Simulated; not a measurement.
# Pd10C4, PBE: a self-consistent calculation at fixed positions

Program: an electronic-structure code (development build), plane waves with its own PAW datasets. The cell is a known structure type with other elements put in, then strained and with its atoms displaced. It was generated, and needn't be a real material.

## Input

Lengths are in Å, energies in eV and positions fractional. Keys for the starting density, mixing and convergence are left out.

```yaml
crystal:
  lattice:
    - [-0.064889, 4.599814, -0.087974]
    - [6.042043, -2.382478, 0.115256]
    - [0.643253, 0.087195, -5.193301]
  atoms:
    - { symbol: Pd, position: [0.175561, 0.199957, 0.567944] }
    - { symbol: Pd, position: [0.011672, 0.804614, 0.926848] }
    - { symbol: Pd, position: [0.808545, 0.823429, 0.447901] }
    - { symbol: Pd, position: [0.005985, 0.194219, 0.073434] }
    - { symbol: Pd, position: [0.811183, 0.460351, 0.698424] }
    - { symbol: Pd, position: [0.367527, 0.559626, 0.787141] }
    - { symbol: Pd, position: [0.159726, 0.549305, 0.300746] }
    - { symbol: Pd, position: [0.615756, 0.448409, 0.20548] }
    - { symbol: Pd, position: [0.597406, 0.000695, 0.754699] }
    - { symbol: Pd, position: [0.395347, 0.989865, 0.257826] }
    - { symbol: C, position: [0.39565, 0.224106, 0.939179] }
    - { symbol: C, position: [0.207505, 0.7926, 0.588492] }
    - { symbol: C, position: [0.555821, 0.776349, 0.067885] }
    - { symbol: C, position: [0.790843, 0.220457, 0.423171] }
kpoints:
  mp_grid: { grid: [4, 3, 4], shift: [0.5, 0.0, 0.0] }
magnetization:
  spin_polarized: false
scf:
  occupations: { method: fermi_dirac }
  lower_state_search: "off"
hamiltonian:
  pseudopotentials: { kind: paw }
  xc: pbe
basis:
  ecutwfc: 420
```

## Result

- Free energy: -70717.9199 eV per cell, -5051.2800 eV per atom (its zero depends on the PAW datasets)
- Energy extrapolated to zero smearing: -70717.8202 eV per cell
- Valence electrons: 196
- k-points at the start of the run: 24
- Spin: not polarised

Electrons near each atom are the smooth valence density's integral over a sphere (radii in Å: Pd 1.40, C 1.06). The spheres may overlap, only waves up to 11 Å⁻¹ are summed, and the values aren't ionic charges.

| Atom | Electrons |
|---|---|
| Pd 1 | 17.99 |
| Pd 2 | 18.00 |
| Pd 3 | 17.93 |
| Pd 4 | 18.12 |
| Pd 5 | 18.06 |
| Pd 6 | 18.10 |
| Pd 7 | 18.12 |
| Pd 8 | 17.99 |
| Pd 9 | 18.21 |
| Pd 10 | 18.15 |
| C 11 | 4.00 |
| C 12 | 4.06 |
| C 13 | 3.89 |
| C 14 | 3.98 |

Long-wave Fourier components of the smooth valence density, as its integral over the cell times exp(-iG·r), in electrons:

| h k l | d, Å | Re | Im |
|---|---|---|---|
| 0 1 0 | 5.971 | -3.30 | 1.73 |
| 0 0 1 | 5.198 | -2.92 | 1.66 |
| 1 -1 0 | 4.336 | 3.56 | 1.78 |
| 1 0 0 | 4.244 | 6.34 | -2.17 |
| 0 1 1 | 4.158 | -3.78 | -0.14 |
| 0 1 -1 | 3.720 | 3.50 | 0.25 |
| 1 0 1 | 3.414 | -7.15 | -2.91 |
| 1 -1 -1 | 3.339 | 3.49 | -3.23 |
| 1 -1 1 | 3.321 | -7.94 | -0.81 |
| 1 0 -1 | 3.174 | 6.82 | -2.12 |
| 1 -2 0 | 3.058 | -10.7 | 6.80 |
| 0 2 0 | 2.985 | 18.0 | 1.96 |
| 1 1 0 | 2.962 | -7.62 | -1.28 |
| 0 2 1 | 2.724 | 0.04 | -3.69 |

This state isn't known to be the ground state.
